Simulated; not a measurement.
# Mn2O6Sr2, PBEsol: a self-consistent calculation at fixed positions

Program: an electronic-structure code (development build), plane waves with its own PAW datasets. The cell is a known structure type with other elements put in, at an estimated volume. It was generated, and needn't be a real material.

## Input

Lengths are in Å, energies in eV and positions fractional. Keys for the starting density, mixing and convergence are left out.

```yaml
crystal:
  lattice:
    - [3.82214611, 0.0, 0.0]
    - [0.0, 3.82214611, 0.0]
    - [0.0, 0.0, 7.64429222]
  atoms:
    - { symbol: Mn, position: [0.0, 0.0, 0.0], spin: 3.0 }
    - { symbol: Mn, position: [0.0, 0.0, 0.5], spin: -3.0 }
    - { symbol: O, position: [0.5, 0.0, 0.0] }
    - { symbol: O, position: [0.5, 0.0, 0.5] }
    - { symbol: O, position: [0.0, 0.5, 0.0] }
    - { symbol: O, position: [0.0, 0.5, 0.5] }
    - { symbol: O, position: [0.0, 0.0, 0.25] }
    - { symbol: O, position: [0.0, 0.0, 0.75] }
    - { symbol: Sr, position: [0.5, 0.5, 0.25] }
    - { symbol: Sr, position: [0.5, 0.5, 0.75] }
kpoints:
  mp_grid: { grid: [5, 5, 3], shift: [0.5, 0.5, 0.0] }
magnetization:
  spin_polarized: true
scf:
  occupations: { method: fermi_dirac }
hamiltonian:
  pseudopotentials: { kind: paw }
  xc: pbesol
basis:
  ecutwfc: 420
```

## Result

- Free energy: -18095.0537 eV per cell, -1809.5054 eV per atom (its zero depends on the PAW datasets)
- Energy extrapolated to zero smearing: -18095.0280 eV per cell
- Valence electrons: 86
- k-points at the start of the run: 12
- Spin: collinear
- Total spin moment of the cell: about 0.0 μB

Electrons near each atom are the smooth valence density's integral over a sphere (radii in Å: Mn 1.40, O 0.95, Sr 1.40). The spheres may overlap, only waves up to 11 Å⁻¹ are summed, and the values aren't ionic charges. The spin moments are the program's own, from other spheres that don't overlap.

| Atom | Electrons | Spin moment, μB |
|---|---|---|
| Mn 1 | 15.73 | 2.29 |
| Mn 2 | 15.73 | -2.29 |
| O 3 | 5.68 | 0.07 |
| O 4 | 5.68 | -0.07 |
| O 5 | 5.68 | 0.07 |
| O 6 | 5.68 | -0.07 |
| O 7 | 5.68 | 0.00 |
| O 8 | 5.68 | 0.00 |
| Sr 9 | 8.10 | 0.00 |
| Sr 10 | 8.10 | 0.00 |

Long-wave Fourier components of the smooth valence density, as its integral over the cell times exp(-iG·r), in electrons:

| h k l | d, Å | Re | Im |
|---|---|---|---|
| 0 0 2 | 3.822 | 21.2 | 0.00 |
| 0 1 0 | 3.822 | 21.2 | 0.00 |
| 1 0 0 | 3.822 | 21.2 | 0.00 |
| 0 1 2 | 2.703 | 18.8 | 0.00 |
| 0 1 -2 | 2.703 | 18.8 | 0.00 |
| 1 0 2 | 2.703 | 18.8 | 0.00 |
| 1 0 -2 | 2.703 | 18.8 | 0.00 |
| 1 1 0 | 2.703 | 18.8 | 0.00 |
| 1 -1 0 | 2.703 | 18.8 | 0.00 |
| 1 1 2 | 2.207 | -9.90 | 0.00 |
| 1 1 -2 | 2.207 | -9.90 | 0.00 |
| 1 -1 2 | 2.207 | -9.90 | 0.00 |
| 1 -1 -2 | 2.207 | -9.90 | 0.00 |
| 0 0 4 | 1.911 | 35.0 | 0.00 |

This state isn't known to be the ground state.
